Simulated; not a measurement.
# Li2AgAl, PBE: a self-consistent calculation at fixed positions

Program: an electronic-structure code (development build), plane waves with its own PAW datasets. The cell is strained, with displaced atoms. It was generated, and needn't be a real material.

## Input

Lengths are in Å, energies in eV and positions fractional. Keys for the starting density, mixing and convergence are left out.

```yaml
crystal:
  lattice:
    - [0.086535, 3.116145, 3.083514]
    - [3.176376, -0.069978, 3.240027]
    - [3.099181, 3.195463, 0.007217]
  atoms:
    - { symbol: Li, position: [0.581712, 0.471454, 0.518902] }
    - { symbol: Ag, position: [0.690222, 0.769383, 0.758937] }
    - { symbol: Al, position: [0.005881, 0.022162, 0.009725] }
    - { symbol: Li, position: [0.242953, 0.286493, 0.274502] }
kpoints:
  mp_grid: { grid: [5, 5, 5], shift: [0.0, 0.0, 0.0] }
magnetization:
  spin_polarized: false
scf:
  occupations: { method: gaussian, width: 0.2831 }
  lower_state_search: "off"
hamiltonian:
  pseudopotentials: { kind: paw }
  xc: pbe
basis:
  ecutwfc: 420
```

## Result

- Free energy: -8537.9896 eV per cell, -2134.4974 eV per atom (its zero depends on the PAW datasets)
- Energy extrapolated to zero smearing: -8537.9663 eV per cell
- Valence electrons: 28
- k-points at the start of the run: 63
- Spin: not polarised

Electrons near each atom are the smooth valence density's integral over a sphere (radii in Å: Li 1.40, Ag 1.40, Al 1.40). The spheres may overlap, only waves up to 11 Å⁻¹ are summed, and the values aren't ionic charges.

| Atom | Electrons |
|---|---|
| Li 1 | 2.91 |
| Ag 2 | 18.20 |
| Al 3 | 2.08 |
| Li 4 | 2.83 |

Long-wave Fourier components of the smooth valence density, as the integral over the cell of the density times exp(-iG·r), in electrons:

| h k l | d, Å | Re | Im |
|---|---|---|---|
| 0 1 0 | 3.750 | 0.22 | 11.8 |
| 1 1 1 | 3.644 | 2.59 | -11.3 |
| 0 0 1 | 3.627 | -0.65 | 12.3 |
| 1 0 0 | 3.509 | -6.00 | 11.9 |
| 1 0 1 | 3.188 | -12.2 | -5.14 |
| 1 1 0 | 3.152 | -12.1 | -3.68 |
| 0 1 1 | 3.091 | -12.0 | 3.00 |
| 0 1 -1 | 2.296 | 12.9 | -0.30 |
| 1 2 1 | 2.267 | 12.5 | -0.54 |
| 1 1 2 | 2.225 | 12.0 | -0.23 |
| 1 -1 0 | 2.214 | 10.9 | 3.91 |
| 2 1 1 | 2.191 | 10.1 | 3.34 |
| 1 0 -1 | 2.151 | 11.1 | 3.51 |
| 1 2 0 | 1.952 | 0.10 | -6.35 |

This state isn't known to be the ground state.
